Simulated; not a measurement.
# ClSrP2O8, r2SCAN: a self-consistent calculation at fixed positions

Program: an electronic-structure code (development build), plane waves with its own PAW datasets. The cell is a known structure type with other elements put in, then strained and with its atoms displaced. It was generated, and needn't be a real material.

## Input

Lengths are in Å, energies in eV and positions fractional. Keys for the starting density, mixing and convergence are left out.

```yaml
crystal:
  lattice:
    - [4.083155, 2.724573, -0.041424]
    - [3.894048, -2.431186, -0.022098]
    - [0.587738, 0.047396, -7.292585]
  atoms:
    - { symbol: Cl, position: [0.982747, 0.002392, 0.028478] }
    - { symbol: Sr, position: [0.991721, 0.98589, 0.496834] }
    - { symbol: P, position: [0.381116, 0.361613, 0.797985] }
    - { symbol: P, position: [0.625128, 0.602671, 0.221135] }
    - { symbol: O, position: [0.258459, 0.194349, 0.941085] }
    - { symbol: O, position: [0.757902, 0.749195, 0.052102] }
    - { symbol: O, position: [0.351502, 0.290044, 0.586151] }
    - { symbol: O, position: [0.743714, 0.658839, 0.391683] }
    - { symbol: O, position: [0.717217, 0.215992, 0.817544] }
    - { symbol: O, position: [0.783996, 0.213637, 0.217483] }
    - { symbol: O, position: [0.309054, 0.762747, 0.176788] }
    - { symbol: O, position: [0.224034, 0.714151, 0.81386] }
kpoints:
  mp_grid: { grid: [4, 4, 3], shift: [0.0, 0.0, 0.5] }
magnetization:
  spin_polarized: false
scf:
  occupations: { method: fermi_dirac }
  lower_state_search: "off"
hamiltonian:
  pseudopotentials: { kind: paw }
  xc: r2scan
basis:
  ecutwfc: 500
```

## Result

- Free energy: -10701.0556 eV per cell, -891.7546 eV per atom (its zero depends on the PAW datasets)
- Energy extrapolated to zero smearing: -10700.9946 eV per cell
- Valence electrons: 75
- k-points at the start of the run: 26
- Spin: not polarised

Electrons near each atom are the smooth valence density's integral over a sphere (radii in Å: Cl 1.28, Sr 1.40, P 1.39, O 0.95). The spheres may overlap, only waves up to 11 Å⁻¹ are summed, and the values aren't ionic charges.

| Atom | Electrons |
|---|---|
| Cl 1 | 6.59 |
| Sr 2 | 8.01 |
| P 3 | 9.95 |
| P 4 | 9.66 |
| O 5 | 5.95 |
| O 6 | 5.83 |
| O 7 | 5.77 |
| O 8 | 5.93 |
| O 9 | 5.91 |
| O 10 | 5.91 |
| O 11 | 6.02 |
| O 12 | 5.94 |

Long-wave Fourier components of the smooth valence density, as its integral over the cell times exp(-iG·r), in electrons:

| h k l | d, Å | Re | Im |
|---|---|---|---|
| 0 0 1 | 7.287 | 9.05 | -1.83 |
| 1 0 0 | 4.467 | 2.71 | 2.04 |
| 0 1 0 | 4.180 | 6.08 | -0.10 |
| 1 1 0 | 3.965 | 11.9 | 2.95 |
| 1 0 1 | 3.906 | 12.1 | -3.59 |
| 1 0 -1 | 3.718 | -12.9 | 0.59 |
| 0 1 1 | 3.692 | 13.8 | 1.31 |
| 0 0 2 | 3.644 | 2.28 | 1.61 |
| 1 1 1 | 3.619 | -11.0 | -2.55 |
| 0 1 -1 | 3.564 | -8.23 | 1.82 |
| 1 1 -1 | 3.361 | 13.4 | -1.10 |
| 1 0 2 | 2.903 | 5.18 | 0.19 |
| 1 1 2 | 2.809 | -12.0 | -1.03 |
| 0 1 2 | 2.804 | 8.30 | -1.38 |

This state isn't known to be the ground state.
